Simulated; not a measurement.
# Ni2Ga4Ru2, r2SCAN: a self-consistent calculation at fixed positions

Program: an electronic-structure code (development build), plane waves with its own PAW datasets. The cell is a known structure type with other elements put in, at an estimated volume. It was generated, and needn't be a real material.

## Input

Lengths are in Å, energies in eV and positions fractional. Keys for the starting density, mixing and convergence are left out.

```yaml
crystal:
  lattice:
    - [3.919325, 0.0, 0.0]
    - [1.959663, -8.210762, 0.0]
    - [0.0, 0.0, -3.864163]
  atoms:
    - { symbol: Ni, position: [0.416, 0.168, 0.5] }
    - { symbol: Ni, position: [0.584, 0.832, 0.5] }
    - { symbol: Ga, position: [0.0, 0.0, 0.5] }
    - { symbol: Ru, position: [0.136, 0.728, 0.0] }
    - { symbol: Ru, position: [0.864, 0.272, 0.0] }
    - { symbol: Ga, position: [0.288, 0.424, 0.5] }
    - { symbol: Ga, position: [0.712, 0.576, 0.5] }
    - { symbol: Ga, position: [0.5, 0.0, 0.0] }
kpoints:
  mp_grid: { grid: [5, 3, 5], shift: [0.0, 0.5, 0.5] }
magnetization:
  spin_polarized: false
scf:
  occupations: { method: fermi_dirac }
  lower_state_search: "off"
hamiltonian:
  pseudopotentials: { kind: paw }
  xc: r2scan
basis:
  ecutwfc: 500
```

## Result

- Free energy: -38630.5651 eV per cell, -4828.8206 eV per atom (its zero depends on the PAW datasets)
- Energy extrapolated to zero smearing: -38630.4374 eV per cell
- Valence electrons: 120
- k-points at the start of the run: 24
- Spin: not polarised

Electrons near each atom are the smooth valence density's integral over a sphere (radii in Å: Ni 1.38, Ga 1.40, Ru 1.40). The spheres may overlap, only waves up to 11 Å⁻¹ are summed, and the values aren't ionic charges.

| Atom | Electrons |
|---|---|
| Ni 1 | 18.07 |
| Ni 2 | 18.07 |
| Ga 3 | 12.31 |
| Ru 4 | 14.69 |
| Ru 5 | 14.69 |
| Ga 6 | 12.40 |
| Ga 7 | 12.40 |
| Ga 8 | 12.32 |

Long-wave Fourier components of the smooth valence density, as its integral over the cell times exp(-iG·r), in electrons:

| h k l | d, Å | Re | Im |
|---|---|---|---|
| 0 1 0 | 8.211 | 15.7 | 0.00 |
| 0 2 0 | 4.105 | -6.08 | 0.00 |
| 0 0 1 | 3.864 | -27.4 | 0.00 |
| 1 0 0 | 3.812 | -15.7 | 0.00 |
| 1 1 0 | 3.812 | -15.7 | 0.00 |
| 0 1 1 | 3.496 | 0.03 | 0.00 |
| 0 1 -1 | 3.496 | 0.03 | 0.00 |
| 1 2 0 | 3.187 | -4.34 | 0.00 |
| 1 -1 0 | 3.187 | -4.34 | 0.00 |
| 0 2 1 | 2.814 | -14.0 | 0.00 |
| 0 2 -1 | 2.814 | -14.0 | 0.00 |
| 0 3 0 | 2.737 | -4.20 | 0.00 |
| 1 0 1 | 2.714 | 20.8 | 0.00 |
| 1 0 -1 | 2.714 | 20.8 | 0.00 |

This state isn't known to be the ground state.
